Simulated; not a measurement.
# Dy2As2, PBE: a self-consistent calculation at fixed positions

Program: an electronic-structure code (development build), plane waves with its own PAW datasets. The cell matches entry 9008623 of the Crystallography Open Database, at 0.964 times its volume per atom.

## Input

Lengths are in Å, energies in eV and positions fractional. Keys for the starting density, mixing and convergence are left out.

```yaml
crystal:
  lattice:
    - [2.85457505, 5.70915011, 2.85457505]
    - [2.85457505, 0.0, 2.85457505]
    - [-2.85457505, 0.0, 2.85457505]
  atoms:
    - { symbol: Dy, position: [0.0, 0.0, 0.0], spin: 5.0 }
    - { symbol: Dy, position: [0.5, 0.0, 0.5], spin: 5.0 }
    - { symbol: As, position: [0.0, 0.5, 0.5], spin: 0.0 }
    - { symbol: As, position: [0.5, 0.5, 0.0], spin: 0.0 }
kpoints:
  mp_grid: { grid: [3, 6, 5], shift: [0.5, 0.0, 0.5] }
magnetization:
  spin_polarized: true
scf:
  occupations: { method: methfessel_paxton, width: 0.2201 }
hamiltonian:
  pseudopotentials: { kind: paw }
  xc: pbe
basis:
  ecutwfc: 420
```

## Result

- Free energy: -30928.4729 eV per cell, -7732.1182 eV per atom (its zero depends on the PAW datasets)
- Energy extrapolated to zero smearing: -30928.4514 eV per cell
- Valence electrons: 70
- k-points at the start of the run: 46 (the crystal's symmetry wasn't imposed)
- Spin: collinear
- Total spin moment of the cell: about 9.7 μB

Electrons near each atom are the smooth valence density's integral over a sphere (radii in Å: Dy 1.40, As 1.40). The spheres may overlap, only waves up to 11 Å⁻¹ are summed, and the values aren't ionic charges. The spin moments are the program's own, from other spheres that don't overlap.

| Atom | Electrons | Spin moment, μB |
|---|---|---|
| Dy 1 | 17.80 | 4.79 |
| Dy 2 | 17.80 | 4.79 |
| As 3 | 14.26 | -0.01 |
| As 4 | 14.26 | -0.01 |

Long-wave Fourier components of the smooth valence density, as its integral over the cell times exp(-iG·r), in electrons:

| h k l | d, Å | Re | Im |
|---|---|---|---|
| 0 1 0 | 3.296 | 5.24 | 0.00 |
| 1 0 1 | 3.296 | 5.24 | 0.00 |
| 1 0 -1 | 3.296 | 5.24 | 0.00 |
| 2 1 0 | 3.296 | 5.24 | 0.00 |
| 2 0 0 | 2.855 | 43.7 | 0.00 |
| 1 1 1 | 2.855 | 43.7 | 0.00 |
| 1 1 -1 | 2.855 | 43.7 | 0.00 |
| 1 -1 1 | 2.018 | 31.7 | 0.00 |
| 1 -1 -1 | 2.018 | 31.7 | 0.00 |
| 3 1 1 | 2.018 | 31.7 | 0.00 |
| 3 1 -1 | 2.018 | 31.7 | 0.00 |
| 0 0 2 | 2.018 | 31.7 | 0.00 |
| 2 2 0 | 2.018 | 31.7 | 0.00 |
| 2 -1 0 | 1.721 | 1.94 | 0.00 |

This state isn't known to be the ground state. An open f shell has many self-consistent states, and a run often ends in a higher one.
